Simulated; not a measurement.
# KIS2, r2SCAN with spin-orbit coupling: a self-consistent calculation at fixed positions

Program: an electronic-structure code (development build), plane waves with its own PAW datasets. The cell is a known structure type with other elements put in, at an estimated volume. It was generated, and needn't be a real material.

## Input

Lengths are in Å, energies in eV and positions fractional. Keys for the starting density, mixing and convergence are left out.

```yaml
crystal:
  lattice:
    - [2.105194, 3.646299, 0.0]
    - [-2.105194, 3.646299, 0.0]
    - [0.0, -2.430866, 7.709316]
  atoms:
    - { symbol: K, position: [0.0, 0.0, 0.0] }
    - { symbol: I, position: [0.5, 0.5, 0.5] }
    - { symbol: S, position: [0.23376, 0.23376, 0.70128] }
    - { symbol: S, position: [0.76624, 0.76624, 0.29872] }
kpoints:
  mp_grid: { grid: [5, 5, 3], shift: [0.5, 0.5, 0.0] }
magnetization:
  noncollinear: true
  spin_orbit: true
scf:
  occupations: { method: fermi_dirac }
hamiltonian:
  pseudopotentials: { kind: paw_fr }
  xc: r2scan
basis:
  ecutwfc: 500
```

## Result

- Free energy: -10868.7622 eV per cell, -2717.1906 eV per atom (its zero depends on the PAW datasets)
- Energy extrapolated to zero smearing: -10868.7067 eV per cell
- Valence electrons: 38
- k-points at the start of the run: 24
- Spin: spinor wavefunctions, with every site's spin moment under 0.01 μB

Electrons near each atom are the smooth valence density's integral over a sphere (radii in Å: K 1.40, I 1.40, S 1.32). The spheres may overlap, only waves up to 11 Å⁻¹ are summed, and the values aren't ionic charges.

| Atom | Electrons |
|---|---|
| K 1 | 7.82 |
| I 2 | 14.81 |
| S 3 | 5.12 |
| S 4 | 5.12 |

Long-wave Fourier components of the smooth valence density, as its integral over the cell times exp(-iG·r), in electrons:

| h k l | d, Å | Re | Im |
|---|---|---|---|
| 0 0 1 | 7.709 | -10.7 | 0.00 |
| 0 0 2 | 3.855 | 11.9 | 0.00 |
| 0 1 0 | 3.602 | -4.94 | 0.00 |
| 1 0 0 | 3.602 | -4.94 | 0.00 |
| 1 1 -1 | 3.602 | -4.94 | 0.00 |
| 0 1 -1 | 3.478 | 10.5 | 0.00 |
| 1 1 0 | 3.478 | 10.5 | 0.00 |
| 1 0 -1 | 3.478 | 10.5 | 0.00 |
| 0 1 1 | 3.084 | 20.4 | 0.00 |
| 1 0 1 | 3.084 | 20.4 | 0.00 |
| 1 1 -2 | 3.084 | 20.4 | 0.00 |
| 1 1 1 | 2.864 | -2.49 | 0.00 |
| 0 1 -2 | 2.864 | -2.47 | 0.00 |
| 1 0 -2 | 2.864 | -2.47 | 0.00 |

This state isn't known to be the ground state.
